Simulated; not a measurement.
# ZrRb2Cl6, a composed functional: a self-consistent calculation at fixed positions

Program: an electronic-structure code (development build), plane waves with its own PAW datasets. The cell is strained, with displaced atoms. It was generated, and needn't be a real material.

## Input

Lengths are in Å, energies in eV and positions fractional. Keys for the starting density, mixing and convergence are left out.

```yaml
crystal:
  lattice:
    - [-0.14554, 4.853827, 4.998088]
    - [5.188824, -0.166018, 5.018565]
    - [5.099204, 4.784685, -0.076398]
  atoms:
    - { symbol: Zr, position: [0.997117, 0.035697, 0.000803] }
    - { symbol: Rb, position: [0.212504, 0.243252, 0.286988] }
    - { symbol: Rb, position: [0.78732, 0.70783, 0.738581] }
    - { symbol: Cl, position: [0.829246, 0.265583, 0.204503] }
    - { symbol: Cl, position: [0.258673, 0.751906, 0.239236] }
    - { symbol: Cl, position: [0.241022, 0.750948, 0.74783] }
    - { symbol: Cl, position: [0.748419, 0.315825, 0.739536] }
    - { symbol: Cl, position: [0.240628, 0.258178, 0.772355] }
    - { symbol: Cl, position: [0.753078, 0.785079, 0.27102] }
kpoints:
  mp_grid: { grid: [3, 3, 3], shift: [0.0, 0.5, 0.0] }
magnetization:
  spin_polarized: false
scf:
  occupations: { method: fermi_dirac }
  lower_state_search: "off"
hamiltonian:
  pseudopotentials: { kind: paw }
  xc: { exchange: { rpbe: 0.29, rpw86: 0.71 }, correlation: vwn5 }
basis:
  ecutwfc: 420
```

## Result

- Free energy: -17611.6140 eV per cell, -1956.8460 eV per atom (its zero depends on the PAW datasets)
- Energy extrapolated to zero smearing: -17611.6140 eV per cell
- Valence electrons: 72
- k-points at the start of the run: 14
- Spin: not polarised

Electrons near each atom are the smooth valence density's integral over a sphere (radii in Å: Zr 1.40, Rb 1.40, Cl 1.28). The spheres may overlap, only waves up to 11 Å⁻¹ are summed, and the values aren't ionic charges.

| Atom | Electrons |
|---|---|
| Zr 1 | 10.04 |
| Rb 2 | 7.46 |
| Rb 3 | 7.47 |
| Cl 4 | 6.38 |
| Cl 5 | 6.28 |
| Cl 6 | 6.23 |
| Cl 7 | 6.29 |
| Cl 8 | 6.33 |
| Cl 9 | 6.28 |

Long-wave Fourier components of the smooth valence density, as the integral over the cell of the density times exp(-iG·r), in electrons:

| h k l | d, Å | Re | Im |
|---|---|---|---|
| 0 1 0 | 5.939 | 5.79 | -1.78 |
| 1 0 0 | 5.902 | 15.9 | -0.62 |
| 0 0 1 | 5.799 | 8.89 | 0.43 |
| 1 1 1 | 5.681 | 10.6 | -2.23 |
| 0 1 1 | 5.212 | 6.57 | -8.75 |
| 1 1 0 | 5.046 | 5.75 | -7.90 |
| 1 0 1 | 4.898 | 6.68 | -1.40 |
| 1 -1 0 | 3.655 | 8.04 | 1.41 |
| 1 0 -1 | 3.646 | 9.00 | 1.70 |
| 1 2 1 | 3.604 | 7.24 | 1.01 |
| 0 1 -1 | 3.550 | 7.91 | 1.51 |
| 1 1 2 | 3.489 | 7.25 | -4.16 |
| 2 1 1 | 3.480 | 6.98 | 0.39 |
| 1 -1 -1 | 3.161 | -2.99 | 2.52 |

This state isn't known to be the ground state.
